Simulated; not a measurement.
# RhMn3N, a composed functional: a self-consistent calculation at fixed positions

Program: an electronic-structure code (development build), plane waves with its own PAW datasets. The cell is strained, with displaced atoms. It was generated, and needn't be a real material.

## Input

Lengths are in Å, energies in eV and positions fractional. Keys for the starting density, mixing and convergence are left out.

```yaml
crystal:
  lattice:
    - [3.8369, 0.171661, -0.069237]
    - [0.171661, 4.073975, -0.027743]
    - [-0.069237, -0.027743, 3.983226]
  atoms:
    - { symbol: Rh, position: [0.012326, 0.020797, 0.001445], spin: 1.0 }
    - { symbol: Mn, position: [0.017993, 0.464072, 0.44513], spin: 4.5 }
    - { symbol: Mn, position: [0.520106, 0.014564, 0.477454], spin: 4.5 }
    - { symbol: Mn, position: [0.492769, 0.499249, 0.99388], spin: 4.5 }
    - { symbol: "N", position: [0.472341, 0.469978, 0.487877] }
kpoints:
  mp_grid: { grid: [3, 3, 3], shift: [0, 0, 0] }
magnetization:
  spin_polarized: true
scf:
  occupations: { method: fermi_dirac }
hamiltonian:
  pseudopotentials: { kind: paw }
  xc:
    exchange: hjs_pbesol
    correlation: pbesol
    exx: { coeff: 0.167, omega: 0.206 }
basis:
  ecutwfc: 420
```

## Result

The hybrid ran on the mesh above. Its free energy and density were then corrected to a 5×5×5 mesh, by adding the change that a PBEsol run showed between the two meshes.

- Free energy: -18353.5899 eV per cell, -3670.7180 eV per atom (its zero depends on the PAW datasets)
- Valence electrons: 67
- k-points at the start of the run: 14
- Spin: collinear
- Total spin moment of the cell: about 4.7 μB

Electrons near each atom are the smooth valence density's integral over a sphere (radii in Å: Rh 1.40, Mn 1.40, N 1.02). The spheres may overlap, only waves up to 11 Å⁻¹ are summed, and the values aren't ionic charges. The spin moments are the program's own, from other spheres that don't overlap.

| Atom | Electrons | Spin moment, μB |
|---|---|---|
| Rh 1 | 16.34 | 0.43 |
| Mn 2 | 15.15 | -2.81 |
| Mn 3 | 14.76 | 3.21 |
| Mn 4 | 14.72 | 3.36 |
| N 5 | 5.26 | -0.04 |

Long-wave Fourier components of the smooth valence density, as its integral over the cell times exp(-iG·r), in electrons:

| h k l | d, Å | Re | Im |
|---|---|---|---|
| 0 1 0 | 4.062 | -2.70 | -6.36 |
| 0 0 1 | 3.981 | -2.09 | -5.72 |
| 1 0 0 | 3.825 | -2.80 | -2.07 |
| 1 1 0 | 2.913 | 3.45 | 0.62 |
| 0 1 -1 | 2.860 | 3.59 | 0.62 |
| 0 1 1 | 2.827 | 1.63 | 3.89 |
| 1 0 -1 | 2.807 | 4.04 | 1.37 |
| 1 0 1 | 2.712 | 3.35 | -2.95 |
| 1 -1 0 | 2.672 | 3.66 | 4.39 |
| 1 1 -1 | 2.390 | 31.3 | -7.50 |
| 1 1 1 | 2.313 | 30.3 | 0.98 |
| 1 -1 -1 | 2.236 | 28.2 | -5.96 |
| 1 -1 1 | 2.202 | 29.7 | 1.76 |
| 0 2 0 | 2.031 | 30.5 | 1.01 |

This state isn't known to be the ground state.
